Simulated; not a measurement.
# Br2N2Hf2, r2SCAN: a self-consistent calculation at fixed positions

Program: an electronic-structure code (development build), plane waves with its own PAW datasets. The cell matches entry 1532008 of the Crystallography Open Database, at 0.979 times its volume per atom.

## Input

Lengths are in Å, energies in eV and positions fractional. Keys for the starting density, mixing and convergence are left out.

```yaml
crystal:
  lattice:
    - [4.087882, 0.0, 0.0]
    - [0.0, 3.536145, 0.0]
    - [0.0, 0.0, 8.583907]
  atoms:
    - { symbol: Br, position: [0.25, 0.25, 0.3393] }
    - { symbol: Br, position: [0.75, 0.75, 0.6607] }
    - { symbol: "N", position: [0.25, 0.25, 0.959] }
    - { symbol: "N", position: [0.75, 0.75, 0.041] }
    - { symbol: Hf, position: [0.25, 0.75, 0.1] }
    - { symbol: Hf, position: [0.75, 0.25, 0.9] }
kpoints:
  mp_grid: { grid: [5, 5, 2], shift: [0.5, 0.0, 0.0] }
magnetization:
  spin_polarized: false
scf:
  occupations: { method: methfessel_paxton, width: 0.0138 }
  lower_state_search: "off"
hamiltonian:
  pseudopotentials: { kind: paw }
  xc: r2scan
basis:
  ecutwfc: 500
```

## Result

- Free energy: -37832.8668 eV per cell, -6305.4778 eV per atom (its zero depends on the PAW datasets)
- Energy extrapolated to zero smearing: -37832.8668 eV per cell
- Valence electrons: 76
- k-points at the start of the run: 18
- Spin: not polarised

Electrons near each atom are the smooth valence density's integral over a sphere (radii in Å: Br 1.40, N 1.02, Hf 1.40). The spheres may overlap, only waves up to 11 Å⁻¹ are summed, and the values aren't ionic charges.

| Atom | Electrons |
|---|---|
| Br 1 | 6.17 |
| Br 2 | 6.17 |
| N 3 | 5.13 |
| N 4 | 5.13 |
| Hf 5 | 24.28 |
| Hf 6 | 24.28 |

Long-wave Fourier components of the smooth valence density, as its integral over the cell times exp(-iG·r), in electrons:

| h k l | d, Å | Re | Im |
|---|---|---|---|
| 0 0 1 | 8.584 | 42.1 | 0.00 |
| 0 0 2 | 4.292 | 16.4 | 0.00 |
| 1 0 1 | 3.691 | -27.4 | 0.00 |
| 1 0 -1 | 3.691 | 27.4 | 0.00 |
| 0 1 1 | 3.270 | 17.6 | 0.00 |
| 0 1 -1 | 3.270 | -17.6 | 0.00 |
| 1 0 2 | 2.960 | -24.3 | 0.00 |
| 1 0 -2 | 2.960 | 24.3 | 0.00 |
| 0 0 3 | 2.861 | -0.14 | 0.00 |
| 0 1 2 | 2.729 | 38.4 | 0.00 |
| 0 1 -2 | 2.729 | -38.4 | 0.00 |
| 1 1 0 | 2.674 | 21.1 | 0.00 |
| 1 -1 0 | 2.674 | -21.1 | 0.00 |
| 1 1 1 | 2.553 | 21.2 | 0.00 |

This state isn't known to be the ground state.
